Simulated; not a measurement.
# Si5Cu6Yb3, a composed functional: a self-consistent calculation at fixed positions

Program: an electronic-structure code (development build), plane waves with its own PAW datasets. The cell is a known structure type with other elements put in, then strained and with its atoms displaced. It was generated, and needn't be a real material.

## Input

Lengths are in Å, energies in eV and positions fractional. Keys for the starting density, mixing and convergence are left out.

```yaml
crystal:
  lattice:
    - [-1.924448, 4.595097, 5.987101]
    - [4.088135, 0.043229, 0.04827]
    - [2.02184, 4.600874, -5.958388]
  atoms:
    - { symbol: Si, position: [0.674428, 0.340986, 0.009468] }
    - { symbol: Si, position: [0.964874, 0.370133, 0.298527] }
    - { symbol: Si, position: [0.34356, 0.699173, 0.983562] }
    - { symbol: Si, position: [0.022535, 0.698104, 0.711574] }
    - { symbol: Cu, position: [0.690769, 0.505716, 0.687517] }
    - { symbol: Cu, position: [0.298504, 0.527811, 0.300491] }
    - { symbol: Yb, position: [0.305001, 0.364371, 0.666703] }
    - { symbol: Yb, position: [0.689728, 0.62339, 0.315736] }
    - { symbol: Si, position: [0.514646, 0.995544, 0.471026] }
    - { symbol: Cu, position: [0.388282, 0.075403, 0.178037] }
    - { symbol: Cu, position: [0.849361, 0.103539, 0.572147] }
    - { symbol: Cu, position: [0.601045, 0.875856, 0.843209] }
    - { symbol: Cu, position: [0.173334, 0.897046, 0.401885] }
    - { symbol: Yb, position: [0.01408, 0.021655, 0.989922] }
kpoints:
  mp_grid: { grid: [3, 5, 3], shift: [0.5, 0.0, 0.0] }
magnetization:
  spin_polarized: false
scf:
  occupations: { method: fermi_dirac, width: 0.0514 }
  lower_state_search: standard
hamiltonian:
  pseudopotentials: { kind: paw }
  xc: { exchange: r2scan, correlation: pbe }
basis:
  ecutwfc: 500
```

## Result

- Free energy: -84393.4554 eV per cell, -6028.1040 eV per atom (its zero depends on the PAW datasets)
- Energy extrapolated to zero smearing: -84393.4017 eV per cell
- Valence electrons: 206
- k-points at the start of the run: 23
- Spin: not polarised

Electrons near each atom are the smooth valence density's integral over a sphere (radii in Å: Si 1.40, Cu 1.40, Yb 1.40). The spheres may overlap, only waves up to 11 Å⁻¹ are summed, and the values aren't ionic charges.

| Atom | Electrons |
|---|---|
| Si 1 | 3.35 |
| Si 2 | 3.44 |
| Si 3 | 3.39 |
| Si 4 | 3.43 |
| Cu 5 | 18.77 |
| Cu 6 | 18.93 |
| Yb 7 | 22.10 |
| Yb 8 | 22.20 |
| Si 9 | 3.65 |
| Cu 10 | 19.12 |
| Cu 11 | 18.87 |
| Cu 12 | 18.81 |
| Cu 13 | 18.76 |
| Yb 14 | 22.01 |

Long-wave Fourier components of the smooth valence density, as its integral over the cell times exp(-iG·r), in electrons:

| h k l | d, Å | Re | Im |
|---|---|---|---|
| 1 0 0 | 7.317 | -15.1 | -4.16 |
| 0 0 1 | 7.276 | -22.0 | -4.30 |
| 1 0 -1 | 5.995 | 29.0 | -2.38 |
| 1 0 1 | 4.597 | -27.3 | 1.53 |
| 0 1 0 | 3.896 | 10.7 | 4.51 |
| 1 -1 -1 | 3.841 | 23.3 | -8.59 |
| 0 1 1 | 3.764 | 45.3 | 0.28 |
| 1 -1 0 | 3.705 | 42.9 | 1.98 |
| 2 0 -1 | 3.674 | 39.7 | -13.8 |
| 2 0 0 | 3.659 | -37.4 | -3.17 |
| 1 0 -2 | 3.658 | 49.0 | 2.53 |
| 0 0 2 | 3.638 | -26.2 | 3.73 |
| 1 1 0 | 3.223 | 12.6 | -13.4 |
| 0 1 -1 | 3.179 | 10.9 | 3.94 |

This state isn't known to be the ground state.
